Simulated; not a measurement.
# P2Mn2Gd7, PBE: a self-consistent calculation at fixed positions

Program: an electronic-structure code (development build), plane waves with its own PAW datasets. The cell is disordered. It was generated, and needn't be a real material.

## Input

Lengths are in Å, energies in eV and positions fractional. Keys for the starting density, mixing and convergence are left out.

```yaml
crystal:
  lattice:
    - [5.4982, -0.203213, 4.511936]
    - [0.402476, 7.864114, -0.446672]
    - [-1.485269, 0.750268, 6.372565]
  atoms:
    - { symbol: P, position: [0.795191, 0.134104, 0.603365] }
    - { symbol: P, position: [0.004967, 0.413452, 0.147308] }
    - { symbol: Mn, position: [0.708076, 0.79312, 0.546458] }
    - { symbol: Mn, position: [0.569528, 0.906771, 0.067876] }
    - { symbol: Gd, position: [0.965506, 0.13909, 0.923693] }
    - { symbol: Gd, position: [0.144384, 0.917715, 0.469948] }
    - { symbol: Gd, position: [0.345729, 0.539843, 0.664368] }
    - { symbol: Gd, position: [0.863122, 0.480036, 0.689841] }
    - { symbol: Gd, position: [0.533622, 0.199726, 0.387959] }
    - { symbol: Gd, position: [0.036088, 0.762993, 0.070452] }
    - { symbol: Gd, position: [0.402985, 0.534657, 0.139855] }
kpoints:
  mp_grid: { grid: [3, 3, 3], shift: [0.5, 0.0, 0.5] }
magnetization:
  spin_polarized: false
scf:
  occupations: { method: fermi_dirac }
  lower_state_search: "off"
hamiltonian:
  pseudopotentials: { kind: paw }
  xc: pbe
basis:
  ecutwfc: 420
```

## Result

- Free energy: -74581.9994 eV per cell, -6780.1818 eV per atom (its zero depends on the PAW datasets)
- Energy extrapolated to zero smearing: -74579.1319 eV per cell
- Valence electrons: 166
- k-points at the start of the run: 14
- Spin: not polarised

Electrons near each atom are the smooth valence density's integral over a sphere (radii in Å: P 1.39, Mn 1.40, Gd 1.40). The spheres may overlap, only waves up to 11 Å⁻¹ are summed, and the values aren't ionic charges.

| Atom | Electrons |
|---|---|
| P 1 | 4.36 |
| P 2 | 4.39 |
| Mn 3 | 14.03 |
| Mn 4 | 13.98 |
| Gd 5 | 15.95 |
| Gd 6 | 15.88 |
| Gd 7 | 15.93 |
| Gd 8 | 15.85 |
| Gd 9 | 15.87 |
| Gd 10 | 15.92 |
| Gd 11 | 15.90 |

Long-wave Fourier components of the smooth valence density, as its integral over the cell times exp(-iG·r), in electrons:

| h k l | d, Å | Re | Im |
|---|---|---|---|
| 0 1 0 | 7.868 | -2.14 | 17.8 |
| 1 0 0 | 6.395 | 2.58 | 3.77 |
| 0 0 1 | 5.915 | -4.45 | 0.81 |
| 1 0 1 | 5.785 | 1.58 | 16.7 |
| 1 -1 0 | 5.091 | 2.85 | 9.19 |
| 0 1 1 | 4.882 | 4.15 | -12.5 |
| 1 1 0 | 4.844 | 17.4 | 14.5 |
| 1 1 1 | 4.700 | 25.9 | -2.30 |
| 1 -1 1 | 4.622 | -16.5 | 29.3 |
| 0 1 -1 | 4.588 | -4.09 | 17.8 |
| 0 2 0 | 3.934 | 11.7 | 1.34 |
| 1 0 -1 | 3.623 | 21.9 | -21.3 |
| 2 0 1 | 3.534 | 13.8 | -15.3 |
| 1 -2 0 | 3.429 | -3.00 | -21.6 |

This state isn't known to be the ground state.
